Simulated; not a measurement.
# Ni2TiIn, a composed functional: a self-consistent calculation at fixed positions

Program: an electronic-structure code (development build), plane waves with its own PAW datasets. The cell is a known structure type with other elements put in, at an estimated volume. It was generated, and needn't be a real material.

## Input

Lengths are in Å, energies in eV and positions fractional. Keys for the starting density, mixing and convergence are left out.

```yaml
crystal:
  lattice:
    - [0.0, 3.038772, 3.038772]
    - [3.038772, 0.0, 3.038772]
    - [3.038772, 3.038772, 0.0]
  atoms:
    - { symbol: Ni, position: [0.25, 0.25, 0.25] }
    - { symbol: Ni, position: [0.75, 0.75, 0.75] }
    - { symbol: Ti, position: [0.5, 0.5, 0.5] }
    - { symbol: In, position: [0.0, 0.0, 0.0] }
kpoints:
  mp_grid: { grid: [5, 5, 5], shift: [0.0, 0.0, 0.0] }
magnetization:
  spin_polarized: false
scf:
  occupations: { method: gaussian, width: 0.1036 }
  lower_state_search: "off"
hamiltonian:
  pseudopotentials: { kind: paw }
  xc:
    exchange: { pbe: { weight: 1.0, kappa: 0.788, mu: 0.1889 } }
    correlation: lyp
basis:
  ecutwfc: 420
```

## Result

- Free energy: -19716.1850 eV per cell, -4929.0463 eV per atom (its zero depends on the PAW datasets)
- Energy extrapolated to zero smearing: -19716.1707 eV per cell
- Valence electrons: 61
- k-points at the start of the run: 10
- Spin: not polarised

Electrons near each atom are the smooth valence density's integral over a sphere (radii in Å: Ni 1.38, Ti 1.40, In 1.40). The spheres may overlap, only waves up to 11 Å⁻¹ are summed, and the values aren't ionic charges.

| Atom | Electrons |
|---|---|
| Ni 1 | 17.79 |
| Ni 2 | 17.79 |
| Ti 3 | 11.04 |
| In 4 | 11.93 |

Long-wave Fourier components of the smooth valence density, as its integral over the cell times exp(-iG·r), in electrons:

| h k l | d, Å | Re | Im |
|---|---|---|---|
| 0 0 1 | 3.509 | 0.42 | 0.00 |
| 0 1 0 | 3.509 | 0.42 | 0.00 |
| 1 0 0 | 3.509 | 0.42 | 0.00 |
| 1 1 1 | 3.509 | 0.42 | 0.00 |
| 0 1 1 | 3.039 | -12.5 | 0.00 |
| 1 0 1 | 3.039 | -12.5 | 0.00 |
| 1 1 0 | 3.039 | -12.5 | 0.00 |
| 0 1 -1 | 2.149 | 32.6 | 0.00 |
| 1 0 -1 | 2.149 | 32.6 | 0.00 |
| 1 1 2 | 2.149 | 32.6 | 0.00 |
| 1 -1 0 | 2.149 | 32.6 | 0.00 |
| 1 2 1 | 2.149 | 32.6 | 0.00 |
| 2 1 1 | 2.149 | 32.6 | 0.00 |
| 1 1 -1 | 1.832 | -0.14 | 0.00 |

This state isn't known to be the ground state.
